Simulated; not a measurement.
# LiNaSe2, a composed functional: a self-consistent calculation at fixed positions

Program: an electronic-structure code (development build), plane waves with its own PAW datasets. The cell is a known structure type with other elements put in, at an estimated volume. It was generated, and needn't be a real material.

## Input

Lengths are in Å, energies in eV and positions fractional. Keys for the starting density, mixing and convergence are left out.

```yaml
crystal:
  lattice:
    - [3.928193, 0.0, 0.0]
    - [-1.964096, 3.401918, 0.0]
    - [-1.964096, 1.133973, 6.568475]
  atoms:
    - { symbol: Li, position: [0.5, 0.5, 0.5] }
    - { symbol: Na, position: [0.0, 0.0, 0.0] }
    - { symbol: Se, position: [0.2426, 0.7574, 0.7278] }
    - { symbol: Se, position: [0.7574, 0.2426, 0.2722] }
kpoints:
  mp_grid: { grid: [3, 3, 2], shift: [0, 0, 0] }
magnetization:
  spin_polarized: false
scf:
  occupations: { method: fermi_dirac }
hamiltonian:
  pseudopotentials: { kind: paw }
  xc:
    exchange: pbe
    correlation: pbe
    exx: { coeff: 0.266, omega: 0.189 }
basis:
  ecutwfc: 420
```

## Result

The hybrid ran on the mesh above. Its free energy and density were then corrected to a 5×5×3 mesh, by adding the change that a PBE run showed between the two meshes.

- Free energy: -12634.1686 eV per cell, -3158.5422 eV per atom (its zero depends on the PAW datasets)
- Valence electrons: 44
- k-points at the start of the run: 8
- Spin: not polarised

Electrons near each atom are the smooth valence density's integral over a sphere (radii in Å: Li 1.40, Na 1.40, Se 1.40). The spheres may overlap, only waves up to 11 Å⁻¹ are summed, and the values aren't ionic charges.

| Atom | Electrons |
|---|---|
| Li 1 | 2.67 |
| Na 2 | 8.33 |
| Se 3 | 14.79 |
| Se 4 | 14.79 |

Long-wave Fourier components of the smooth valence density, as its integral over the cell times exp(-iG·r), in electrons:

| h k l | d, Å | Re | Im |
|---|---|---|---|
| 0 0 1 | 6.569 | 1.58 | 0.00 |
| 1 0 0 | 3.352 | 6.08 | 0.00 |
| 1 -1 -1 | 3.352 | 6.08 | 0.00 |
| 0 1 0 | 3.352 | 6.08 | 0.00 |
| 0 0 2 | 3.284 | -13.2 | 0.00 |
| 1 0 -1 | 3.216 | -13.9 | 0.00 |
| 1 -1 0 | 3.216 | -13.9 | 0.00 |
| 0 1 1 | 3.216 | -13.9 | 0.00 |
| 0 1 -1 | 2.799 | 28.5 | 0.00 |
| 1 0 1 | 2.799 | 28.5 | 0.00 |
| 1 -1 -2 | 2.799 | 28.5 | 0.00 |
| 0 1 2 | 2.575 | 8.98 | 0.00 |
| 1 0 -2 | 2.575 | 8.98 | 0.00 |
| 1 -1 1 | 2.575 | 8.98 | 0.00 |

This state isn't known to be the ground state.
